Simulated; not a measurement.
# ScHg, r2SCAN: a self-consistent calculation at fixed positions

Program: an electronic-structure code (development build), plane waves with its own PAW datasets. The cell matches entry 1522352 of the Crystallography Open Database, at 0.972 times its volume per atom.

## Input

Lengths are in Å, energies in eV and positions fractional. Keys for the starting density, mixing and convergence are left out.

```yaml
crystal:
  lattice:
    - [3.446691, 0.0, 0.0]
    - [0.0, 3.446691, 0.0]
    - [0.0, 0.0, 3.446691]
  atoms:
    - { symbol: Sc, position: [0.5, 0.5, 0.5] }
    - { symbol: Hg, position: [0.0, 0.0, 0.0] }
kpoints:
  mp_grid: { grid: [5, 5, 5], shift: [0.0, 0.0, 0.0] }
magnetization:
  spin_polarized: false
scf:
  occupations: { method: fermi_dirac }
  lower_state_search: "off"
hamiltonian:
  pseudopotentials: { kind: paw }
  xc: r2scan
basis:
  ecutwfc: 500
```

## Result

- Free energy: -15969.3926 eV per cell, -7984.6963 eV per atom (its zero depends on the PAW datasets)
- Energy extrapolated to zero smearing: -15969.3466 eV per cell
- Valence electrons: 31
- k-points at the start of the run: 10
- Spin: not polarised

Electrons near each atom are the smooth valence density's integral over a sphere (radii in Å: Sc 1.40, Hg 1.40). The spheres may overlap, only waves up to 11 Å⁻¹ are summed, and the values aren't ionic charges.

| Atom | Electrons |
|---|---|
| Sc 1 | 9.47 |
| Hg 2 | 18.79 |

Long-wave Fourier components of the smooth valence density, as its integral over the cell times exp(-iG·r), in electrons:

| h k l | d, Å | Re | Im |
|---|---|---|---|
| 0 0 1 | 3.447 | 6.91 | 0.00 |
| 0 1 0 | 3.447 | 6.91 | 0.00 |
| 1 0 0 | 3.447 | 6.91 | 0.00 |
| 0 1 1 | 2.437 | 15.3 | 0.00 |
| 0 1 -1 | 2.437 | 15.3 | 0.00 |
| 1 0 1 | 2.437 | 15.3 | 0.00 |
| 1 0 -1 | 2.437 | 15.3 | 0.00 |
| 1 1 0 | 2.437 | 15.3 | 0.00 |
| 1 -1 0 | 2.437 | 15.3 | 0.00 |
| 1 1 1 | 1.990 | 3.51 | 0.00 |
| 1 1 -1 | 1.990 | 3.51 | 0.00 |
| 1 -1 1 | 1.990 | 3.51 | 0.00 |
| 1 -1 -1 | 1.990 | 3.51 | 0.00 |
| 0 0 2 | 1.723 | 9.14 | 0.00 |

This state isn't known to be the ground state.
